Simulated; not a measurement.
# TiRb2Cl6, r2SCAN: a self-consistent calculation at fixed positions

Program: an electronic-structure code (development build), plane waves with its own PAW datasets. The cell is strained, with displaced atoms. It was generated, and needn't be a real material.

## Input

Lengths are in Å, energies in eV and positions fractional. Keys for the starting density, mixing and convergence are left out.

```yaml
crystal:
  lattice:
    - [-0.127158, 5.059032, 5.018104]
    - [4.653898, -0.086759, 4.977705]
    - [4.636256, 5.000992, -0.069117]
  atoms:
    - { symbol: Ti, position: [0.000546, 0.00107, 0.004094] }
    - { symbol: Rb, position: [0.247645, 0.24277, 0.259734] }
    - { symbol: Rb, position: [0.749739, 0.752586, 0.751022] }
    - { symbol: Cl, position: [0.768892, 0.227551, 0.239475] }
    - { symbol: Cl, position: [0.236808, 0.757494, 0.240329] }
    - { symbol: Cl, position: [0.232073, 0.767462, 0.757877] }
    - { symbol: Cl, position: [0.759534, 0.242579, 0.770248] }
    - { symbol: Cl, position: [0.232192, 0.236495, 0.761537] }
    - { symbol: Cl, position: [0.767436, 0.758266, 0.238539] }
kpoints:
  mp_grid: { grid: [3, 3, 3], shift: [0.5, 0.5, 0.5] }
magnetization:
  spin_polarized: false
scf:
  occupations: { method: fermi_dirac }
  lower_state_search: "off"
hamiltonian:
  pseudopotentials: { kind: paw }
  xc: r2scan
basis:
  ecutwfc: 500
```

## Result

- Free energy: -15580.3038 eV per cell, -1731.1449 eV per atom (its zero depends on the PAW datasets)
- Energy extrapolated to zero smearing: -15580.3037 eV per cell
- Valence electrons: 72
- k-points at the start of the run: 14
- Spin: not polarised

Electrons near each atom are the smooth valence density's integral over a sphere (radii in Å: Ti 1.40, Rb 1.40, Cl 1.28). The spheres may overlap, only waves up to 11 Å⁻¹ are summed, and the values aren't ionic charges.

| Atom | Electrons |
|---|---|
| Ti 1 | 11.15 |
| Rb 2 | 7.45 |
| Rb 3 | 7.45 |
| Cl 4 | 6.30 |
| Cl 5 | 6.24 |
| Cl 6 | 6.28 |
| Cl 7 | 6.25 |
| Cl 8 | 6.26 |
| Cl 9 | 6.25 |

Long-wave Fourier components of the smooth valence density, as its integral over the cell times exp(-iG·r), in electrons:

| h k l | d, Å | Re | Im |
|---|---|---|---|
| 1 0 0 | 5.783 | 13.6 | -0.03 |
| 0 1 0 | 5.715 | 13.2 | 0.01 |
| 0 0 1 | 5.688 | 12.2 | -0.25 |
| 1 1 1 | 5.581 | 13.1 | -0.29 |
| 1 0 1 | 5.072 | 7.70 | 0.36 |
| 1 1 0 | 5.031 | 7.76 | -0.33 |
| 0 1 1 | 4.706 | 7.68 | -0.50 |
| 0 1 -1 | 3.583 | 9.48 | 0.27 |
| 2 1 1 | 3.561 | 9.68 | -0.26 |
| 1 -1 0 | 3.502 | 9.61 | -0.10 |
| 1 0 -1 | 3.477 | 9.52 | 1.05 |
| 1 1 2 | 3.400 | 9.37 | -0.57 |
| 1 2 1 | 3.399 | 9.40 | -1.06 |
| 2 0 1 | 3.062 | 7.96 | -0.22 |

This state isn't known to be the ground state.
